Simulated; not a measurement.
# OH2, PBE: a self-consistent calculation at fixed positions

Program: an electronic-structure code (development build), plane waves with its own PAW datasets. The system is an isolated atom, molecule or cluster in a periodic box.

## Input

Lengths are in Å, energies in eV and positions fractional. Keys for the starting density, mixing and convergence are left out.

```yaml
crystal:
  lattice:
    - [12.954172, 0.0, 0.0]
    - [0.0, 12.549038, 0.0]
    - [0.0, 0.0, 12.504814]
  atoms:
    - { symbol: O, position: [0.523434551, 0.493112157, 0.532401537] }
    - { symbol: H, position: [0.548621717, 0.534049378, 0.467598463] }
    - { symbol: H, position: [0.451378283, 0.465950622, 0.516393672] }
kpoints:
  mp_grid: { grid: [1, 1, 1], shift: [0.0, 0.0, 0.0] }
magnetization:
  spin_polarized: false
scf:
  occupations: { method: fermi_dirac }
  lower_state_search: "off"
hamiltonian:
  pseudopotentials: { kind: paw }
  xc: pbe
basis:
  ecutwfc: 420
```

## Result

- Free energy: -599.1184 eV per cell, -199.7061 eV per atom (its zero depends on the PAW datasets)
- Energy extrapolated to zero smearing: -599.1184 eV per cell
- Valence electrons: 8
- k-points at the start of the run: 1
- Spin: not polarised

Electrons near each atom are the smooth valence density's integral over a sphere (radii in Å: O 0.95, H 0.66). The spheres may overlap, only waves up to 11 Å⁻¹ are summed, and the values aren't ionic charges.

| Atom | Electrons |
|---|---|
| O 1 | 5.87 |
| H 2 | 0.94 |
| H 3 | 0.94 |

Long-wave Fourier components of the smooth valence density, as its integral over the cell times exp(-iG·r), in electrons:

| h k l | d, Å | Re | Im |
|---|---|---|---|
| 1 0 0 | 12.954 | -7.70 | 0.95 |
| 0 1 0 | 12.549 | -7.77 | -0.28 |
| 0 0 1 | 12.505 | -7.66 | 1.24 |
| 1 1 0 | 9.013 | 7.47 | -0.66 |
| 1 -1 0 | 9.013 | 7.50 | -1.19 |
| 1 0 1 | 8.997 | 7.25 | -2.11 |
| 1 0 -1 | 8.997 | 7.51 | 0.29 |
| 0 1 1 | 8.858 | 7.52 | -0.94 |
| 0 1 -1 | 8.858 | 7.37 | 1.48 |
| 1 1 1 | 7.312 | -7.10 | 1.81 |
| 1 1 -1 | 7.312 | -7.22 | -0.56 |
| 1 -1 1 | 7.312 | -6.98 | 2.30 |
| 1 -1 -1 | 7.312 | -7.40 | -0.02 |
| 2 0 0 | 6.477 | 6.88 | -1.76 |

This state isn't known to be the ground state.
